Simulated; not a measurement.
# WSr2O6Co, PBE: a self-consistent calculation at fixed positions

Program: an electronic-structure code (development build), plane waves with its own PAW datasets. The cell matches entry 1541622 of the Crystallography Open Database, at 1.011 times its volume per atom.

## Input

Lengths are in Å, energies in eV and positions fractional. Keys for the starting density, mixing and convergence are left out.

```yaml
crystal:
  lattice:
    - [0.0, 3.966036, 3.966036]
    - [3.966036, 0.0, 3.966036]
    - [3.966036, 3.966036, 0.0]
  atoms:
    - { symbol: W, position: [0.0, 0.0, 0.0] }
    - { symbol: Sr, position: [0.25, 0.25, 0.25] }
    - { symbol: Sr, position: [0.75, 0.75, 0.75] }
    - { symbol: O, position: [0.75, 0.25, 0.25] }
    - { symbol: O, position: [0.25, 0.75, 0.25] }
    - { symbol: O, position: [0.25, 0.75, 0.75] }
    - { symbol: O, position: [0.75, 0.25, 0.75] }
    - { symbol: O, position: [0.25, 0.25, 0.75] }
    - { symbol: O, position: [0.75, 0.75, 0.25] }
    - { symbol: Co, position: [0.5, 0.5, 0.5] }
kpoints:
  mp_grid: { grid: [4, 4, 4], shift: [0.0, 0.0, 0.0] }
magnetization:
  spin_polarized: false
scf:
  occupations: { method: fermi_dirac }
  lower_state_search: "off"
hamiltonian:
  pseudopotentials: { kind: paw }
  xc: pbe
basis:
  ecutwfc: 420
```

## Result

- Free energy: -26011.6417 eV per cell, -2601.1642 eV per atom (its zero depends on the PAW datasets)
- Energy extrapolated to zero smearing: -26011.5782 eV per cell
- Valence electrons: 87
- k-points at the start of the run: 8
- Spin: not polarised

Electrons near each atom are the smooth valence density's integral over a sphere (radii in Å: W 1.40, Sr 1.40, O 0.95, Co 1.39). The spheres may overlap, only waves up to 11 Å⁻¹ are summed, and the values aren't ionic charges.

| Atom | Electrons |
|---|---|
| W 1 | 13.05 |
| Sr 2 | 8.02 |
| Sr 3 | 8.02 |
| O 4 | 5.71 |
| O 5 | 5.71 |
| O 6 | 5.71 |
| O 7 | 5.71 |
| O 8 | 5.71 |
| O 9 | 5.71 |
| Co 10 | 17.22 |

Long-wave Fourier components of the smooth valence density, as its integral over the cell times exp(-iG·r), in electrons:

| h k l | d, Å | Re | Im |
|---|---|---|---|
| 0 0 1 | 4.580 | -4.54 | 0.00 |
| 0 1 0 | 4.580 | -4.54 | 0.00 |
| 1 0 0 | 4.580 | -4.54 | 0.00 |
| 1 1 1 | 4.580 | -4.54 | 0.00 |
| 0 1 1 | 3.966 | 21.2 | 0.00 |
| 1 0 1 | 3.966 | 21.2 | 0.00 |
| 1 1 0 | 3.966 | 21.2 | 0.00 |
| 0 1 -1 | 2.804 | 18.5 | 0.00 |
| 1 0 -1 | 2.804 | 18.5 | 0.00 |
| 1 1 2 | 2.804 | 18.5 | 0.00 |
| 1 2 1 | 2.804 | 18.5 | 0.00 |
| 1 -1 0 | 2.804 | 18.5 | 0.00 |
| 2 1 1 | 2.804 | 18.5 | 0.00 |
| 0 1 2 | 2.392 | -5.67 | 0.00 |

This state isn't known to be the ground state.
